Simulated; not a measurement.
# YGa4Ti2, a composed functional: a self-consistent calculation at fixed positions

Program: an electronic-structure code (development build), plane waves with its own PAW datasets. The cell matches entry 1522456 of the Crystallography Open Database, at 1.030 times its volume per atom.

## Input

Lengths are in Å, energies in eV and positions fractional. Keys for the starting density, mixing and convergence are left out.

```yaml
crystal:
  lattice:
    - [-3.389275, 3.389275, 2.769187]
    - [3.389275, -3.389275, 2.769187]
    - [3.389275, 3.389275, -2.769187]
  atoms:
    - { symbol: "Y", position: [0.0, 0.0, 0.0] }
    - { symbol: Ga, position: [0.303, 0.303, 0.606] }
    - { symbol: Ga, position: [0.303, 0.697, 0.0] }
    - { symbol: Ga, position: [0.697, 0.697, 0.394] }
    - { symbol: Ga, position: [0.697, 0.303, 0.0] }
    - { symbol: Ti, position: [0.75, 0.25, 0.5] }
    - { symbol: Ti, position: [0.25, 0.75, 0.5] }
kpoints:
  mp_grid: { grid: [3, 3, 2], shift: [0, 0, 0] }
magnetization:
  spin_polarized: false
scf:
  occupations: { method: fermi_dirac }
hamiltonian:
  pseudopotentials: { kind: paw }
  xc:
    exchange: pbe
    correlation: pbe
    exx: { coeff: 0.195, omega: 0.259 }
basis:
  ecutwfc: 420
```

## Result

The hybrid ran on the mesh above. Its free energy and density were then corrected to a 4×4×4 mesh, by adding the change that a PBE run showed between the two meshes.

- Free energy: -23986.3268 eV per cell, -3426.6181 eV per atom (its zero depends on the PAW datasets)
- Valence electrons: 87
- k-points at the start of the run: 8
- Spin: not polarised

Electrons near each atom are the smooth valence density's integral over a sphere (radii in Å: Y 1.40, Ga 1.40, Ti 1.40). The spheres may overlap, only waves up to 11 Å⁻¹ are summed, and the values aren't ionic charges.

| Atom | Electrons |
|---|---|
| Y 1 | 8.78 |
| Ga 2 | 12.17 |
| Ga 3 | 12.17 |
| Ga 4 | 12.17 |
| Ga 5 | 12.17 |
| Ti 6 | 10.81 |
| Ti 7 | 10.81 |

Long-wave Fourier components of the smooth valence density, as its integral over the cell times exp(-iG·r), in electrons:

| h k l | d, Å | Re | Im |
|---|---|---|---|
| 1 -1 0 | 4.793 | -6.73 | 0.00 |
| 0 0 1 | 4.793 | -6.73 | 0.00 |
| 0 1 0 | 4.289 | -6.60 | 0.00 |
| 0 1 -1 | 4.289 | -6.60 | 0.00 |
| 1 0 0 | 4.289 | -6.60 | 0.00 |
| 1 0 -1 | 4.289 | -6.60 | 0.00 |
| 1 -1 1 | 3.389 | -8.66 | 0.00 |
| 1 -1 -1 | 3.389 | -8.66 | 0.00 |
| 1 1 -1 | 2.769 | 26.4 | 0.00 |
| 0 1 -2 | 2.659 | 13.1 | 0.00 |
| 1 0 1 | 2.659 | 13.1 | 0.00 |
| 1 0 -2 | 2.659 | 13.1 | 0.00 |
| 1 -2 1 | 2.659 | 13.1 | 0.00 |
| 0 1 1 | 2.659 | 13.1 | 0.00 |

This state isn't known to be the ground state.
